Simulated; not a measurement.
# HfNi2Sn, PBE: a self-consistent calculation at fixed positions

Program: an electronic-structure code (development build), plane waves with its own PAW datasets. The cell is disordered. It was generated, and needn't be a real material.

## Input

Lengths are in Å, energies in eV and positions fractional. Keys for the starting density, mixing and convergence are left out.

```yaml
crystal:
  lattice:
    - [4.090219, 0.048279, 0.026816]
    - [-0.074087, 3.82278, -0.464908]
    - [-0.13656, -0.284723, 4.163377]
  atoms:
    - { symbol: Hf, position: [0.669881, 0.054197, 0.04512] }
    - { symbol: Ni, position: [0.147976, 0.495153, 0.98314] }
    - { symbol: Ni, position: [0.056197, 0.963567, 0.540486] }
    - { symbol: Sn, position: [0.581739, 0.480303, 0.600725] }
kpoints:
  mp_grid: { grid: [5, 5, 5], shift: [0.0, 0.5, 0.5] }
magnetization:
  spin_polarized: false
scf:
  occupations: { method: fermi_dirac }
  lower_state_search: "off"
hamiltonian:
  pseudopotentials: { kind: paw }
  xc: pbe
basis:
  ecutwfc: 420
```

## Result

- Free energy: -33424.4367 eV per cell, -8356.1092 eV per atom (its zero depends on the PAW datasets)
- Energy extrapolated to zero smearing: -33424.3849 eV per cell
- Valence electrons: 76
- k-points at the start of the run: 63
- Spin: not polarised

Electrons near each atom are the smooth valence density's integral over a sphere (radii in Å: Hf 1.40, Ni 1.38, Sn 1.40). The spheres may overlap, only waves up to 11 Å⁻¹ are summed, and the values aren't ionic charges.

| Atom | Electrons |
|---|---|
| Hf 1 | 24.23 |
| Ni 2 | 17.76 |
| Ni 3 | 17.64 |
| Sn 4 | 12.72 |

Long-wave Fourier components of the smooth valence density, as the integral over the cell of the density times exp(-iG·r), in electrons:

| h k l | d, Å | Re | Im |
|---|---|---|---|
| 0 0 1 | 4.100 | 11.9 | 5.78 |
| 1 0 0 | 4.089 | 4.85 | 5.38 |
| 0 1 0 | 3.783 | 8.64 | -4.91 |
| 0 1 -1 | 3.084 | -2.23 | -0.66 |
| 1 0 -1 | 2.938 | -10.7 | 2.74 |
| 1 0 1 | 2.854 | -2.34 | 7.06 |
| 1 -1 0 | 2.796 | -2.70 | 10.0 |
| 1 1 0 | 2.758 | 9.20 | 21.9 |
| 0 1 1 | 2.552 | -6.29 | -13.7 |
| 1 1 -1 | 2.475 | -31.7 | 20.6 |
| 1 -1 1 | 2.449 | -26.0 | 37.1 |
| 1 -1 -1 | 2.192 | -33.9 | 19.2 |
| 1 1 1 | 2.139 | -19.3 | 29.7 |
| 0 0 2 | 2.050 | 31.8 | -14.7 |

This state isn't known to be the ground state. Spin polarisation was switched off, and a magnetic state may lie much lower.
